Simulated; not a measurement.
# SrN2C, PBE0: a self-consistent calculation at fixed positions

Program: an electronic-structure code (development build), plane waves with its own PAW datasets. The cell is strained, with displaced atoms. It was generated, and needn't be a real material.

## Input

Lengths are in Å, energies in eV and positions fractional. Keys for the starting density, mixing and convergence are left out.

```yaml
crystal:
  lattice:
    - [1.96299, 3.348956, -0.007999]
    - [-1.950721, 3.341872, -0.032591]
    - [-1.923806, 1.082047, 4.895382]
  atoms:
    - { symbol: Sr, position: [0.528774, 0.991085, 0.485881] }
    - { symbol: "N", position: [0.089894, 0.841617, 0.239862] }
    - { symbol: "N", position: [0.920892, 0.159742, 0.769985] }
    - { symbol: C, position: [0.018719, 0.012128, 0.005568] }
kpoints:
  mp_grid: { grid: [4, 4, 2], shift: [0, 0, 0] }
magnetization:
  spin_polarized: false
scf:
  occupations: { method: fermi_dirac, width: 0.0288 }
hamiltonian:
  pseudopotentials: { kind: paw }
  xc: pbe0
basis:
  ecutwfc: 420
```

## Result

The hybrid ran on the mesh above. Its free energy and density were then corrected to a 5×6×4 mesh, by adding the change that a PBE run showed between the two meshes.

- Free energy: -4568.2607 eV per cell, -1142.0652 eV per atom (its zero depends on the PAW datasets)
- Valence electrons: 24
- k-points at the start of the run: 20
- Spin: not polarised

Electrons near each atom are the smooth valence density's integral over a sphere (radii in Å: Sr 1.40, N 1.02, C 1.06). The spheres may overlap, only waves up to 11 Å⁻¹ are summed, and the values aren't ionic charges.

| Atom | Electrons |
|---|---|
| Sr 1 | 8.08 |
| N 2 | 5.58 |
| N 3 | 5.53 |
| C 4 | 5.80 |

Long-wave Fourier components of the smooth valence density, as the integral over the cell of the density times exp(-iG·r), in electrons:

| h k l | d, Å | Re | Im |
|---|---|---|---|
| 0 0 1 | 4.914 | -3.23 | -0.74 |
| 1 0 0 | 3.301 | 3.84 | 0.42 |
| 0 1 1 | 3.276 | 3.99 | -1.25 |
| 1 1 0 | 3.271 | 3.98 | -0.06 |
| 0 1 0 | 3.087 | 11.0 | 0.10 |
| 1 0 -1 | 3.070 | 11.1 | -1.45 |
| 1 1 1 | 3.032 | 10.6 | -0.93 |
| 1 0 1 | 2.498 | 2.78 | -0.43 |
| 1 1 -1 | 2.492 | 3.05 | -0.99 |
| 0 1 2 | 2.467 | 2.94 | 0.73 |
| 0 0 2 | 2.457 | -0.64 | 0.89 |
| 0 1 -1 | 2.239 | -5.67 | -0.03 |
| 1 0 -2 | 2.218 | -5.21 | 0.89 |
| 1 1 2 | 2.199 | -5.53 | -0.12 |

This state isn't known to be the ground state.
